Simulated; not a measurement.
# Pt3Ce3Mg3, PBEsol: a self-consistent calculation at fixed positions

Program: an electronic-structure code (development build), plane waves with its own PAW datasets. The cell is strained, with displaced atoms. It was generated, and needn't be a real material.

## Input

Lengths are in Å, energies in eV and positions fractional. Keys for the starting density, mixing and convergence are left out.

```yaml
crystal:
  lattice:
    - [7.544282, 0.081493, -0.155927]
    - [-3.701566, 6.549523, 0.423507]
    - [-0.085462, 0.218688, 4.257038]
  atoms:
    - { symbol: Pt, position: [0.045381, 0.013534, 0.048848] }
    - { symbol: Ce, position: [0.435934, 0.018013, 0.013248] }
    - { symbol: Ce, position: [0.594876, 0.631099, 0.978156] }
    - { symbol: Ce, position: [0.026188, 0.43563, 0.008858] }
    - { symbol: Mg, position: [0.746434, 0.994316, 0.557768] }
    - { symbol: Mg, position: [0.279679, 0.227024, 0.499057] }
    - { symbol: Mg, position: [0.019317, 0.800239, 0.496572] }
    - { symbol: Pt, position: [0.632611, 0.327793, 0.522534] }
    - { symbol: Pt, position: [0.317823, 0.665286, 0.52307] }
kpoints:
  mp_grid: { grid: [3, 3, 4], shift: [0.5, 0.0, 0.0] }
magnetization:
  spin_polarized: false
scf:
  occupations: { method: fermi_dirac }
  lower_state_search: "off"
hamiltonian:
  pseudopotentials: { kind: paw }
  xc: pbesol
basis:
  ecutwfc: 420
```

## Result

- Free energy: -62346.8460 eV per cell, -6927.4273 eV per atom (its zero depends on the PAW datasets)
- Energy extrapolated to zero smearing: -62346.4828 eV per cell
- Valence electrons: 120
- k-points at the start of the run: 19
- Spin: not polarised

Electrons near each atom are the smooth valence density's integral over a sphere (radii in Å: Pt 1.40, Ce 1.40, Mg 1.40). The spheres may overlap, only waves up to 11 Å⁻¹ are summed, and the values aren't ionic charges.

| Atom | Electrons |
|---|---|
| Pt 1 | 17.05 |
| Ce 2 | 9.40 |
| Ce 3 | 9.33 |
| Ce 4 | 9.28 |
| Mg 5 | 9.02 |
| Mg 6 | 9.29 |
| Mg 7 | 9.29 |
| Pt 8 | 16.99 |
| Pt 9 | 17.00 |

Long-wave Fourier components of the smooth valence density, as its integral over the cell times exp(-iG·r), in electrons:

| h k l | d, Å | Re | Im |
|---|---|---|---|
| 1 0 0 | 6.607 | -2.23 | -8.25 |
| 0 1 0 | 6.562 | 7.80 | 0.44 |
| 1 -1 0 | 6.468 | 4.56 | -5.41 |
| 0 0 1 | 4.237 | -16.9 | 2.44 |
| 1 1 0 | 3.825 | 21.6 | 5.58 |
| 2 -1 0 | 3.769 | 18.4 | -1.84 |
| 1 -2 0 | 3.744 | 31.1 | -2.00 |
| 0 1 1 | 3.742 | 9.17 | -3.15 |
| 1 -1 -1 | 3.696 | 13.9 | 7.73 |
| 1 0 1 | 3.592 | 10.4 | -6.38 |
| 1 0 -1 | 3.542 | 18.7 | 6.43 |
| 1 -1 1 | 3.410 | 5.86 | -0.41 |
| 0 1 -1 | 3.402 | 10.6 | 4.06 |
| 2 0 0 | 3.304 | 4.66 | -11.6 |

This state isn't known to be the ground state.
